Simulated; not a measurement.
# I2Na2O4H8, a composed functional: a self-consistent calculation at fixed positions

Program: an electronic-structure code (development build), plane waves with its own PAW datasets. The cell is strained, with displaced atoms. It was generated, and needn't be a real material.

## Input

Lengths are in Å, energies in eV and positions fractional. Keys for the starting density, mixing and convergence are left out.

```yaml
crystal:
  lattice:
    - [6.036519, 0.069888, -0.00497]
    - [-2.929379, 6.326306, 0.006342]
    - [-1.093846, -3.057696, 6.298531]
  atoms:
    - { symbol: I, position: [0.124543, 0.883965, 0.229017] }
    - { symbol: I, position: [0.854884, 0.114264, 0.779262] }
    - { symbol: Na, position: [0.817742, 0.642466, 0.485699] }
    - { symbol: Na, position: [0.177766, 0.366735, 0.523992] }
    - { symbol: O, position: [0.384336, 0.521978, 0.295813] }
    - { symbol: O, position: [0.628719, 0.496098, 0.715909] }
    - { symbol: O, position: [0.207518, 0.71797, 0.704285] }
    - { symbol: O, position: [0.778397, 0.276473, 0.270114] }
    - { symbol: H, position: [0.392488, 0.852019, 0.732351] }
    - { symbol: H, position: [0.624919, 0.146346, 0.267254] }
    - { symbol: H, position: [0.215733, 0.752785, 0.865412] }
    - { symbol: H, position: [0.797262, 0.26727, 0.147659] }
    - { symbol: H, position: [0.274333, 0.370721, 0.152728] }
    - { symbol: H, position: [0.717163, 0.619078, 0.84674] }
    - { symbol: H, position: [0.345488, 0.624245, 0.284452] }
    - { symbol: H, position: [0.658504, 0.371344, 0.697908] }
kpoints:
  mp_grid: { grid: [4, 3, 3], shift: [0.5, 0.0, 0.5] }
magnetization:
  spin_polarized: false
scf:
  occupations: { method: fermi_dirac }
  lower_state_search: "off"
hamiltonian:
  pseudopotentials: { kind: paw }
  xc:
    exchange: { pbe: { weight: 1.0, kappa: 0.465, mu: 0.232 } }
    correlation: lda
basis:
  ecutwfc: 420
```

## Result

- Free energy: -20568.9707 eV per cell, -1285.5607 eV per atom (its zero depends on the PAW datasets)
- Energy extrapolated to zero smearing: -20568.9707 eV per cell
- Valence electrons: 84
- k-points at the start of the run: 18
- Spin: not polarised

Electrons near each atom are the smooth valence density's integral over a sphere (radii in Å: I 1.40, Na 1.40, O 0.95, H 0.66). The spheres may overlap, only waves up to 11 Å⁻¹ are summed, and the values aren't ionic charges.

| Atom | Electrons |
|---|---|
| I 1 | 15.15 |
| I 2 | 15.16 |
| Na 3 | 8.35 |
| Na 4 | 8.33 |
| O 5 | 6.04 |
| O 6 | 6.10 |
| O 7 | 5.85 |
| O 8 | 6.08 |
| H 9 | 0.85 |
| H 10 | 0.99 |
| H 11 | 0.81 |
| H 12 | 1.31 |
| H 13 | 0.86 |
| H 14 | 1.21 |
| H 15 | 1.39 |
| H 16 | 1.14 |

Long-wave Fourier components of the smooth valence density, as its integral over the cell times exp(-iG·r), in electrons:

| h k l | d, Å | Re | Im |
|---|---|---|---|
| 0 0 1 | 6.300 | -15.4 | 0.23 |
| 0 1 0 | 5.727 | -3.16 | 1.00 |
| 0 1 -1 | 5.627 | 8.18 | -1.24 |
| 1 -1 0 | 5.391 | 0.82 | 0.13 |
| 1 0 0 | 5.178 | 18.0 | 1.78 |
| 1 0 -1 | 4.902 | 14.0 | 2.10 |
| 1 -1 1 | 4.212 | -22.8 | -0.75 |
| 1 -1 -1 | 3.989 | 10.9 | 1.16 |
| 0 1 1 | 3.540 | 20.4 | -2.07 |
| 1 1 -1 | 3.505 | 12.6 | 1.30 |
| 0 1 -2 | 3.469 | -18.2 | -0.94 |
| 1 0 1 | 3.463 | -14.7 | 0.80 |
| 1 -2 1 | 3.327 | -23.7 | -1.01 |
| 1 -2 0 | 3.288 | -33.0 | -2.16 |

This state isn't known to be the ground state.
